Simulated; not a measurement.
# K4Os2Br11, a composed functional: a self-consistent calculation at fixed positions

Program: an electronic-structure code (development build), plane waves with its own PAW datasets. The cell is a crystal's, with a point defect. It was generated, and needn't be a real material.

## Input

Lengths are in Å, energies in eV and positions fractional. Keys for the starting density, mixing and convergence are left out.

```yaml
crystal:
  lattice:
    - [-5.130956, 10.265533, 5.40921]
    - [4.812162, -0.143562, 5.377541]
    - [4.885032, 5.11802, -0.216432]
  atoms:
    - { symbol: K, position: [0.119399, 0.375489, 0.238505] }
    - { symbol: K, position: [0.622257, 0.865195, 0.2538] }
    - { symbol: K, position: [0.380152, 0.134738, 0.734983] }
    - { symbol: K, position: [0.880788, 0.610556, 0.745644] }
    - { symbol: Os, position: [0.005204, 0.991289, 0.018282] }
    - { symbol: Os, position: [0.493187, 0.512446, 0.987311] }
    - { symbol: Br, position: [0.393007, 0.645613, 0.218674] }
    - { symbol: Br, position: [0.87775, 0.129344, 0.239949] }
    - { symbol: Br, position: [0.127764, 0.877821, 0.250948] }
    - { symbol: Br, position: [0.616486, 0.388863, 0.250209] }
    - { symbol: Br, position: [0.10497, 0.873104, 0.755184] }
    - { symbol: Br, position: [0.627076, 0.388167, 0.729554] }
    - { symbol: Br, position: [0.378479, 0.636283, 0.772706] }
    - { symbol: Br, position: [0.87244, 0.114436, 0.764939] }
    - { symbol: Br, position: [0.628978, 0.865992, 0.752614] }
    - { symbol: Br, position: [0.383033, 0.124033, 0.243325] }
    - { symbol: Br, position: [0.880588, 0.639694, 0.249294] }
kpoints:
  mp_grid: { grid: [2, 3, 3], shift: [0.0, 0.0, 0.5] }
magnetization:
  spin_polarized: false
scf:
  occupations: { method: gaussian, width: 0.0365 }
  lower_state_search: "off"
hamiltonian:
  pseudopotentials: { kind: paw }
  xc: { exchange: r2scan, correlation: pbe }
basis:
  ecutwfc: 500
```

## Result

- Free energy: -59693.2693 eV per cell, -3511.3688 eV per atom (its zero depends on the PAW datasets)
- Energy extrapolated to zero smearing: -59693.2611 eV per cell
- Valence electrons: 145
- k-points at the start of the run: 10
- Spin: not polarised

Electrons near each atom are the smooth valence density's integral over a sphere (radii in Å: K 1.40, Os 1.40, Br 1.40). The spheres may overlap, only waves up to 11 Å⁻¹ are summed, and the values aren't ionic charges.

| Atom | Electrons |
|---|---|
| K 1 | 7.78 |
| K 2 | 7.79 |
| K 3 | 7.79 |
| K 4 | 7.79 |
| Os 5 | 14.68 |
| Os 6 | 14.76 |
| Br 7 | 6.29 |
| Br 8 | 6.19 |
| Br 9 | 6.16 |
| Br 10 | 6.13 |
| Br 11 | 6.22 |
| Br 12 | 6.12 |
| Br 13 | 6.30 |
| Br 14 | 6.10 |
| Br 15 | 6.09 |
| Br 16 | 6.09 |
| Br 17 | 6.07 |

Long-wave Fourier components of the smooth valence density, as its integral over the cell times exp(-iG·r), in electrons:

| h k l | d, Å | Re | Im |
|---|---|---|---|
| 1 0 0 | 12.062 | -4.96 | 5.02 |
| 0 1 0 | 6.503 | 3.77 | 7.84 |
| 1 0 1 | 6.280 | -4.25 | -8.12 |
| 0 0 1 | 6.101 | 29.2 | -6.33 |
| 2 0 0 | 6.031 | 32.9 | 6.06 |
| 1 -1 0 | 5.996 | 28.5 | -5.29 |
| 0 1 1 | 5.904 | -3.68 | 3.39 |
| 1 1 1 | 5.784 | 27.0 | 4.86 |
| 1 1 0 | 5.486 | 24.7 | -1.62 |
| 2 0 1 | 5.158 | 12.9 | 0.47 |
| 1 -1 -1 | 4.924 | 13.1 | 4.90 |
| 1 0 -1 | 4.873 | 4.58 | 2.85 |
| 2 1 1 | 4.723 | 2.58 | 2.64 |
| 2 -1 0 | 4.677 | -4.93 | -6.26 |

This state isn't known to be the ground state.
